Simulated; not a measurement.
# Fe6Br2, RPBE: a self-consistent calculation at fixed positions

Program: an electronic-structure code (development build), plane waves with its own PAW datasets. The cell is a slab in vacuum. It was generated, and needn't be a real material.

## Input

Lengths are in Å, energies in eV and positions fractional. Keys for the starting density, mixing and convergence are left out.

```yaml
crystal:
  lattice:
    - [3.205127, 0.0, 0.0]
    - [1.527765, 5.373884, 0.0]
    - [0.0, 0.0, 23.16837694]
  atoms:
    - { symbol: Fe, position: [0.429526, 0.269804, 0.58895578] }
    - { symbol: Fe, position: [0.709348, 0.697448, 0.42863608] }
    - { symbol: Fe, position: [0.692463, 0.690075, 0.63312061] }
    - { symbol: Fe, position: [0.381823, 0.2794, 0.46742981] }
    - { symbol: Fe, position: [0.126169, 0.835074, 0.53383341] }
    - { symbol: Fe, position: [0.921228, 0.156737, 0.36687939] }
    - { symbol: Br, position: [0.783921, 0.494124, 0.52918925] }
    - { symbol: Br, position: [0.224148, 0.486538, 0.37185342] }
kpoints:
  mp_grid: { grid: [6, 4, 1], shift: [0.0, 0.0, 0.0] }
magnetization:
  spin_polarized: false
scf:
  occupations: { method: fermi_dirac }
  lower_state_search: "off"
hamiltonian:
  pseudopotentials: { kind: paw }
  xc: rpbe
efield:
  axis: 3
  dipole_correction: true
  amplitude: -0.139
basis:
  ecutwfc: 420
```

## Result

- Free energy: -32474.5852 eV per cell, -4059.3232 eV per atom (its zero depends on the PAW datasets)
- Energy extrapolated to zero smearing: -32474.0447 eV per cell
- Valence electrons: 110
- k-points at the start of the run: 14
- Spin: not polarised

Electrons near each atom are the smooth valence density's integral over a sphere (radii in Å: Fe 1.40, Br 1.40). The spheres may overlap, only waves up to 11 Å⁻¹ are summed, and the values aren't ionic charges.

| Atom | Electrons |
|---|---|
| Fe 1 | 15.29 |
| Fe 2 | 15.57 |
| Fe 3 | 14.99 |
| Fe 4 | 15.48 |
| Fe 5 | 15.30 |
| Fe 6 | 15.33 |
| Br 7 | 6.53 |
| Br 8 | 6.48 |

Long-wave Fourier components of the smooth valence density, as its integral over the cell times exp(-iG·r), in electrons:

| h k l | d, Å | Re | Im |
|---|---|---|---|
| 0 0 1 | 23.168 | -91.7 | -2.02 |
| 0 0 2 | 11.584 | 47.7 | 2.13 |
| 0 0 3 | 7.723 | -2.56 | -0.31 |
| 0 0 4 | 5.792 | -22.4 | -1.57 |
| 0 1 0 | 5.374 | -9.35 | -1.70 |
| 0 1 1 | 5.235 | -3.04 | -2.64 |
| 0 1 -1 | 5.235 | 18.6 | 4.91 |
| 0 1 2 | 4.875 | 8.40 | 3.97 |
| 0 1 -2 | 4.875 | -16.3 | -3.39 |
| 0 0 5 | 4.634 | 21.8 | 1.51 |
| 0 1 3 | 4.411 | -3.43 | -0.52 |
| 0 1 -3 | 4.411 | 2.81 | -3.26 |
| 0 1 4 | 3.939 | -5.62 | -6.02 |
| 0 1 -4 | 3.939 | 12.4 | 11.7 |

This state isn't known to be the ground state.
